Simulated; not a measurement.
# As8Se6, r2SCAN: a self-consistent calculation at fixed positions

Program: an electronic-structure code (development build), plane waves with its own PAW datasets. The cell is a known structure type with other elements put in, at an estimated volume. It was generated, and needn't be a real material.

## Input

Lengths are in Å, energies in eV and positions fractional. Keys for the starting density, mixing and convergence are left out.

```yaml
crystal:
  lattice:
    - [-7.143049, 0.0, 2.958033]
    - [0.0, 0.0, 5.916066]
    - [0.0, 8.771169, 2.958033]
  atoms:
    - { symbol: As, position: [0.3066, 0.4442, 0.8478] }
    - { symbol: As, position: [0.6934, 0.5986, 0.1522] }
    - { symbol: As, position: [0.1934, 0.0008, 0.3478] }
    - { symbol: As, position: [0.8066, 0.542, 0.6522] }
    - { symbol: As, position: [0.8436, 0.8223, 0.0048] }
    - { symbol: As, position: [0.1564, 0.6707, 0.9952] }
    - { symbol: As, position: [0.6564, 0.9159, 0.5048] }
    - { symbol: As, position: [0.3436, 0.0771, 0.4952] }
    - { symbol: Se, position: [0.50936, 0.16984, 0.16252] }
    - { symbol: Se, position: [0.49064, 0.84172, 0.83748] }
    - { symbol: Se, position: [0.99064, 0.9292, 0.66252] }
    - { symbol: Se, position: [0.00936, 0.58236, 0.33748] }
    - { symbol: Se, position: [0.0, 0.25, 0.0] }
    - { symbol: Se, position: [0.5, 0.5, 0.5] }
kpoints:
  mp_grid: { grid: [3, 4, 2], shift: [0.0, 0.5, 0.5] }
magnetization:
  spin_polarized: false
scf:
  occupations: { method: cold, width: 0.1203 }
  lower_state_search: "off"
hamiltonian:
  pseudopotentials: { kind: paw }
  xc: r2scan
basis:
  ecutwfc: 500
```

## Result

- Free energy: -71774.3574 eV per cell, -5126.7398 eV per atom (its zero depends on the PAW datasets)
- Energy extrapolated to zero smearing: -71774.3583 eV per cell
- Valence electrons: 216
- k-points at the start of the run: 12
- Spin: not polarised

Electrons near each atom are the smooth valence density's integral over a sphere (radii in Å: As 1.40, Se 1.40). The spheres may overlap, only waves up to 11 Å⁻¹ are summed, and the values aren't ionic charges.

| Atom | Electrons |
|---|---|
| As 1 | 13.88 |
| As 2 | 13.87 |
| As 3 | 13.88 |
| As 4 | 13.88 |
| As 5 | 14.31 |
| As 6 | 14.31 |
| As 7 | 14.31 |
| As 8 | 14.31 |
| Se 9 | 14.71 |
| Se 10 | 14.71 |
| Se 11 | 14.71 |
| Se 12 | 14.71 |
| Se 13 | 14.72 |
| Se 14 | 14.72 |

Long-wave Fourier components of the smooth valence density, as its integral over the cell times exp(-iG·r), in electrons:

| h k l | d, Å | Re | Im |
|---|---|---|---|
| 1 0 1 | 5.539 | 17.2 | 0.00 |
| 1 0 -1 | 5.539 | 17.2 | 0.00 |
| 0 1 0 | 5.218 | 0.79 | 27.9 |
| 0 1 1 | 5.218 | -27.9 | 0.79 |
| 1 1 0 | 5.218 | -27.9 | 0.79 |
| 1 1 1 | 5.218 | 0.79 | 27.9 |
| 0 0 2 | 4.386 | 34.5 | 0.00 |
| 0 1 2 | 3.993 | 1.56 | 1.70 |
| 0 1 -1 | 3.993 | -1.70 | 1.56 |
| 1 1 2 | 3.993 | -1.69 | 1.56 |
| 1 1 -1 | 3.993 | 1.57 | 1.69 |
| 1 0 2 | 3.737 | 44.4 | 0.00 |
| 1 0 -2 | 3.737 | -44.4 | 0.00 |
| 1 -1 0 | 3.629 | 16.2 | -19.9 |

This state isn't known to be the ground state.
